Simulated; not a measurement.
# CdNa4P2Si, PBE: a self-consistent calculation at fixed positions

Program: an electronic-structure code (development build), plane waves with its own PAW datasets. The cell is a crystal's, with a point defect. It was generated, and needn't be a real material.

## Input

Lengths are in Å, energies in eV and positions fractional. Keys for the starting density, mixing and convergence are left out.

```yaml
crystal:
  lattice:
    - [2.882826, 4.958853, -0.027346]
    - [-2.842118, 4.93535, 0.020912]
    - [-2.932094, 1.631397, 9.113995]
  atoms:
    - { symbol: Cd, position: [0.999755, 0.002933, 0.00478] }
    - { symbol: Na, position: [0.383093, 0.211331, 0.181514] }
    - { symbol: Na, position: [0.630547, 0.77983, 0.820371] }
    - { symbol: P, position: [0.095823, 0.815191, 0.271795] }
    - { symbol: P, position: [0.914468, 0.171667, 0.728779] }
    - { symbol: Na, position: [0.221902, 0.580075, 0.624876] }
    - { symbol: Na, position: [0.784327, 0.417531, 0.368283] }
    - { symbol: Si, position: [0.319855, 0.130719, 0.495494] }
kpoints:
  mp_grid: { grid: [4, 4, 2], shift: [0.0, 0.0, 0.5] }
magnetization:
  spin_polarized: false
scf:
  occupations: { method: fermi_dirac }
  lower_state_search: "off"
hamiltonian:
  pseudopotentials: { kind: paw }
  xc: pbe
basis:
  ecutwfc: 420
```

## Result

- Free energy: -16345.9171 eV per cell, -2043.2396 eV per atom (its zero depends on the PAW datasets)
- Energy extrapolated to zero smearing: -16345.8587 eV per cell
- Valence electrons: 70
- k-points at the start of the run: 16
- Spin: not polarised

Electrons near each atom are the smooth valence density's integral over a sphere (radii in Å: Cd 1.40, Na 1.40, P 1.39, Si 1.40). The spheres may overlap, only waves up to 11 Å⁻¹ are summed, and the values aren't ionic charges.

| Atom | Electrons |
|---|---|
| Cd 1 | 18.80 |
| Na 2 | 8.18 |
| Na 3 | 8.17 |
| P 4 | 4.17 |
| P 5 | 4.13 |
| Na 6 | 8.18 |
| Na 7 | 8.22 |
| Si 8 | 2.76 |

Long-wave Fourier components of the smooth valence density, as its integral over the cell times exp(-iG·r), in electrons:

| h k l | d, Å | Re | Im |
|---|---|---|---|
| 0 0 1 | 9.090 | 9.52 | -0.95 |
| 1 0 0 | 4.879 | 13.9 | -1.98 |
| 0 1 1 | 4.870 | 12.7 | 1.04 |
| 1 1 0 | 4.869 | 12.4 | -0.86 |
| 1 0 -1 | 4.694 | 13.0 | 2.91 |
| 1 1 1 | 4.649 | 10.0 | -0.17 |
| 0 1 0 | 4.622 | 11.2 | -1.90 |
| 0 0 2 | 4.545 | 1.83 | -0.76 |
| 0 1 2 | 4.025 | 8.00 | -2.54 |
| 1 1 -1 | 4.006 | 8.46 | 0.60 |
| 1 0 1 | 3.989 | 7.42 | 2.01 |
| 1 0 -2 | 3.703 | 37.5 | -1.79 |
| 1 1 2 | 3.662 | 35.7 | -1.71 |
| 0 1 -1 | 3.635 | 36.6 | 1.48 |

This state isn't known to be the ground state.
